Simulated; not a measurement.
# P4Li4S16Zn4, PBE: a self-consistent calculation at fixed positions

Program: an electronic-structure code (development build), plane waves with its own PAW datasets. The cell is a slab in vacuum. It was generated, and needn't be a real material.

## Input

Lengths are in Å, energies in eV and positions fractional. Keys for the starting density, mixing and convergence are left out.

```yaml
crystal:
  lattice:
    - [6.224886, 0.0, 0.0]
    - [2.743307, -4.996315, 0.0]
    - [0.0, 0.0, 35.96997738]
  atoms:
    - { symbol: P, position: [0.786001, 0.931708, 0.3552853] }
    - { symbol: P, position: [0.276189, 0.650317, 0.48543509] }
    - { symbol: P, position: [0.881414, 0.302881, 0.62775316] }
    - { symbol: P, position: [0.395567, 0.009575, 0.76369182] }
    - { symbol: Li, position: [0.145967, 0.29028, 0.33186423] }
    - { symbol: Li, position: [0.653457, 2.7e-05, 0.46255707] }
    - { symbol: Li, position: [0.177768, 0.635024, 0.59424329] }
    - { symbol: Li, position: [0.739567, 0.361753, 0.73321772] }
    - { symbol: S, position: [0.833996, 0.731751, 0.30907301] }
    - { symbol: S, position: [0.313249, 0.422153, 0.44982126] }
    - { symbol: S, position: [0.925018, 0.078628, 0.58572431] }
    - { symbol: S, position: [0.482705, 0.710684, 0.72260368] }
    - { symbol: S, position: [0.250717, 0.008367, 0.26163959] }
    - { symbol: S, position: [0.728552, 0.751236, 0.39779859] }
    - { symbol: S, position: [0.247967, 0.400526, 0.5439989] }
    - { symbol: S, position: [0.793059, 0.047776, 0.6741932] }
    - { symbol: S, position: [0.547967, 0.32467, 0.23630818] }
    - { symbol: S, position: [0.104422, 0.997822, 0.36869028] }
    - { symbol: S, position: [0.63203, 0.694678, 0.50924046] }
    - { symbol: S, position: [0.132584, 0.385564, 0.64917487] }
    - { symbol: S, position: [0.543122, 0.318562, 0.33648538] }
    - { symbol: S, position: [0.051788, 0.968641, 0.47851708] }
    - { symbol: S, position: [0.579554, 0.671838, 0.61983213] }
    - { symbol: S, position: [0.134783, 0.311648, 0.75170901] }
    - { symbol: Zn, position: [0.931304, 0.885141, 0.25812309] }
    - { symbol: Zn, position: [0.402905, 0.651947, 0.39554922] }
    - { symbol: Zn, position: [0.943447, 0.332944, 0.52351863] }
    - { symbol: Zn, position: [0.441669, 0.998442, 0.66520536] }
kpoints:
  mp_grid: { grid: [4, 4, 1], shift: [0.0, 0.0, 0.0] }
magnetization:
  spin_polarized: false
scf:
  occupations: { method: fermi_dirac }
  lower_state_search: "off"
hamiltonian:
  pseudopotentials: { kind: paw }
  xc: pbe
efield:
  axis: 3
  dipole_correction: true
  amplitude: 0.196
basis:
  ecutwfc: 420
```

## Result

- Free energy: -31554.5007 eV per cell, -1126.9465 eV per atom (its zero depends on the PAW datasets)
- Energy extrapolated to zero smearing: -31554.3808 eV per cell
- Valence electrons: 176
- k-points at the start of the run: 10
- Spin: not polarised

Electrons near each atom are the smooth valence density's integral over a sphere (radii in Å: P 1.39, Li 1.40, S 1.32, Zn 1.40). The spheres may overlap, only waves up to 11 Å⁻¹ are summed, and the values aren't ionic charges.

| Atom | Electrons |
|---|---|
| P 1 | 5.56 |
| P 2 | 6.13 |
| P 3 | 5.52 |
| P 4 | 5.19 |
| Li 5 | 2.78 |
| Li 6 | 2.75 |
| Li 7 | 3.04 |
| Li 8 | 3.25 |
| S 9 | 5.61 |
| S 10 | 5.82 |
| S 11 | 5.59 |
| S 12 | 5.48 |
| S 13 | 4.97 |
| S 14 | 5.55 |
| S 15 | 5.26 |
| S 16 | 5.21 |
| S 17 | 4.86 |
| S 18 | 5.43 |
| S 19 | 5.33 |
| S 20 | 5.57 |
| S 21 | 5.33 |
| S 22 | 5.96 |
| S 23 | 5.47 |
| S 24 | 5.73 |
| Zn 25 | 11.08 |
| Zn 26 | 11.29 |
| Zn 27 | 11.53 |
| Zn 28 | 11.43 |

Long-wave Fourier components of the smooth valence density, as its integral over the cell times exp(-iG·r), in electrons:

| h k l | d, Å | Re | Im |
|---|---|---|---|
| 0 0 1 | 35.970 | -100 | -3.86 |
| 0 0 2 | 17.985 | -14.9 | -0.78 |
| 0 0 3 | 11.990 | 28.2 | 3.31 |
| 0 0 4 | 8.992 | 12.3 | 4.41 |
| 0 0 5 | 7.194 | -12.0 | -7.75 |
| 0 0 6 | 5.995 | -0.69 | -5.87 |
| 1 0 0 | 5.457 | 0.54 | -3.21 |
| 1 0 1 | 5.395 | 2.38 | -5.47 |
| 1 0 -1 | 5.395 | -8.88 | 10.7 |
| 1 0 2 | 5.221 | 11.5 | -7.82 |
| 1 0 -2 | 5.221 | 5.04 | 0.49 |
| 0 0 7 | 5.139 | -21.0 | 20.8 |
| 1 1 0 | 5.107 | 2.56 | -8.38 |
| 1 1 1 | 5.056 | 20.7 | -11.5 |

This state isn't known to be the ground state.
